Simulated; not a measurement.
# Pr4Ti4S4O10, PBE: a self-consistent calculation at fixed positions

Program: an electronic-structure code (development build), plane waves with its own PAW datasets. The cell is a slab in vacuum. It was generated, and needn't be a real material.

## Input

Lengths are in Å, energies in eV and positions fractional. Keys for the starting density, mixing and convergence are left out.

```yaml
crystal:
  lattice:
    - [11.805243, 0.0, 0.0]
    - [-0.696917, 3.797483, 0.0]
    - [0.0, 0.0, 15.202982]
  atoms:
    - { symbol: Pr, position: [0.673332, 0.3349, 0.041205] }
    - { symbol: Pr, position: [0.741314, 0.369707, 0.293831] }
    - { symbol: Pr, position: [0.383357, 0.686438, 0.210165] }
    - { symbol: Pr, position: [0.443307, 0.709305, 0.462766] }
    - { symbol: Ti, position: [0.177421, 0.078451, 0.104893] }
    - { symbol: Ti, position: [0.238511, 0.117203, 0.35902] }
    - { symbol: Ti, position: [0.881775, 0.940635, 0.143762] }
    - { symbol: Ti, position: [0.942211, 0.967106, 0.397063] }
    - { symbol: S, position: [0.426371, 0.211646, 0.072258] }
    - { symbol: S, position: [0.483655, 0.248972, 0.325731] }
    - { symbol: S, position: [0.637966, 0.823645, 0.176109] }
    - { symbol: S, position: [0.696385, 0.847894, 0.425273] }
    - { symbol: O, position: [0.247306, 0.129145, 0.227796] }
    - { symbol: O, position: [0.307039, 0.149357, 0.477693] }
    - { symbol: O, position: [0.219864, 0.614503, 0.103028] }
    - { symbol: O, position: [0.280198, 0.636557, 0.351004] }
    - { symbol: O, position: [0.813889, 0.925697, 0.025139] }
    - { symbol: O, position: [0.869896, 0.935701, 0.275082] }
    - { symbol: O, position: [0.844162, 0.425816, 0.151705] }
    - { symbol: O, position: [0.905021, 0.445479, 0.401557] }
    - { symbol: O, position: [0.027787, 0.02636, 0.126363] }
    - { symbol: O, position: [0.092305, 0.042425, 0.374649] }
kpoints:
  mp_grid: { grid: [2, 5, 1], shift: [0.5, 0.0, 0.0] }
magnetization:
  spin_polarized: false
scf:
  occupations: { method: fermi_dirac }
  lower_state_search: "off"
hamiltonian:
  pseudopotentials: { kind: paw }
  xc: pbe
basis:
  ecutwfc: 420
```

## Result

- Free energy: -47048.7915 eV per cell, -2138.5814 eV per atom (its zero depends on the PAW datasets)
- Energy extrapolated to zero smearing: -47047.7892 eV per cell
- Valence electrons: 184
- k-points at the start of the run: 5
- Spin: not polarised

Electrons near each atom are the smooth valence density's integral over a sphere (radii in Å: Pr 1.40, Ti 1.40, S 1.32, O 0.95). The spheres may overlap, only waves up to 11 Å⁻¹ are summed, and the values aren't ionic charges.

| Atom | Electrons |
|---|---|
| Pr 1 | 10.37 |
| Pr 2 | 10.42 |
| Pr 3 | 10.40 |
| Pr 4 | 10.37 |
| Ti 5 | 11.56 |
| Ti 6 | 12.10 |
| Ti 7 | 12.12 |
| Ti 8 | 11.58 |
| S 9 | 5.28 |
| S 10 | 5.42 |
| S 11 | 5.42 |
| S 12 | 5.30 |
| O 13 | 5.68 |
| O 14 | 5.60 |
| O 15 | 5.65 |
| O 16 | 5.71 |
| O 17 | 5.59 |
| O 18 | 5.69 |
| O 19 | 5.71 |
| O 20 | 5.65 |
| O 21 | 5.83 |
| O 22 | 5.83 |

Long-wave Fourier components of the smooth valence density, as its integral over the cell times exp(-iG·r), in electrons:

| h k l | d, Å | Re | Im |
|---|---|---|---|
| 0 0 1 | 15.203 | -0.97 | -117 |
| 1 0 0 | 11.611 | 5.40 | -2.14 |
| 1 0 1 | 9.228 | 2.17 | 5.29 |
| 1 0 -1 | 9.228 | 8.54 | 23.5 |
| 0 0 2 | 7.601 | 1.25 | 0.16 |
| 1 0 2 | 6.360 | -1.76 | 0.43 |
| 1 0 -2 | 6.360 | -8.85 | 2.82 |
| 2 0 0 | 5.806 | -29.1 | 28.4 |
| 2 0 1 | 5.424 | 7.65 | 6.69 |
| 2 0 -1 | 5.424 | -31.2 | -34.3 |
| 0 0 3 | 5.068 | -0.76 | -49.8 |
| 1 0 3 | 4.645 | -3.28 | -7.55 |
| 1 0 -3 | 4.645 | 9.15 | 26.0 |
| 2 0 2 | 4.614 | 0.97 | -1.27 |

This state isn't known to be the ground state.
